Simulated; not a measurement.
# V2Sb2, PBEsol: a self-consistent calculation at fixed positions

Program: an electronic-structure code (development build), plane waves with its own PAW datasets. The cell is a known structure type with other elements put in, at an estimated volume. It was generated, and needn't be a real material.

## Input

Lengths are in Å, energies in eV and positions fractional. Keys for the starting density, mixing and convergence are left out.

```yaml
crystal:
  lattice:
    - [1.966372, 3.405852, 0.0]
    - [-1.966372, 3.405852, 0.0]
    - [0.0, 0.0, 5.277567]
  atoms:
    - { symbol: V, position: [0.0, 0.0, 0.0] }
    - { symbol: V, position: [0.0, 0.0, 0.5] }
    - { symbol: Sb, position: [0.33333, 0.33334, 0.25] }
    - { symbol: Sb, position: [0.66666, 0.66667, 0.75] }
kpoints:
  mp_grid: { grid: [5, 5, 4], shift: [0.0, 0.0, 0.0] }
magnetization:
  spin_polarized: false
scf:
  occupations: { method: fermi_dirac, width: 0.0105 }
  lower_state_search: "off"
hamiltonian:
  pseudopotentials: { kind: paw }
  xc: pbesol
basis:
  ecutwfc: 420
```

## Result

- Free energy: -18586.2001 eV per cell, -4646.5500 eV per atom (its zero depends on the PAW datasets)
- Energy extrapolated to zero smearing: -18586.1974 eV per cell
- Valence electrons: 56
- k-points at the start of the run: 15
- Spin: not polarised

Electrons near each atom are the smooth valence density's integral over a sphere (radii in Å: V 1.40, Sb 1.40). The spheres may overlap, only waves up to 11 Å⁻¹ are summed, and the values aren't ionic charges.

| Atom | Electrons |
|---|---|
| V 1 | 12.57 |
| V 2 | 12.57 |
| Sb 3 | 13.50 |
| Sb 4 | 13.50 |

Long-wave Fourier components of the smooth valence density, as its integral over the cell times exp(-iG·r), in electrons:

| h k l | d, Å | Re | Im |
|---|---|---|---|
| 0 1 0 | 3.406 | 8.48 | 0.00 |
| 1 0 0 | 3.406 | 8.48 | 0.00 |
| 1 1 0 | 3.406 | 8.48 | 0.00 |
| 0 1 1 | 2.862 | -14.8 | 0.00 |
| 0 1 -1 | 2.862 | 14.8 | 0.00 |
| 1 0 1 | 2.862 | -14.8 | 0.00 |
| 1 0 -1 | 2.862 | 14.8 | 0.00 |
| 1 1 1 | 2.862 | 14.8 | 0.00 |
| 1 1 -1 | 2.862 | -14.8 | 0.00 |
| 0 0 2 | 2.639 | -1.04 | 0.00 |
| 0 1 2 | 2.086 | 18.0 | 0.00 |
| 0 1 -2 | 2.086 | 18.0 | 0.00 |
| 1 0 2 | 2.086 | 18.0 | 0.00 |
| 1 0 -2 | 2.086 | 18.0 | 0.00 |

This state isn't known to be the ground state.
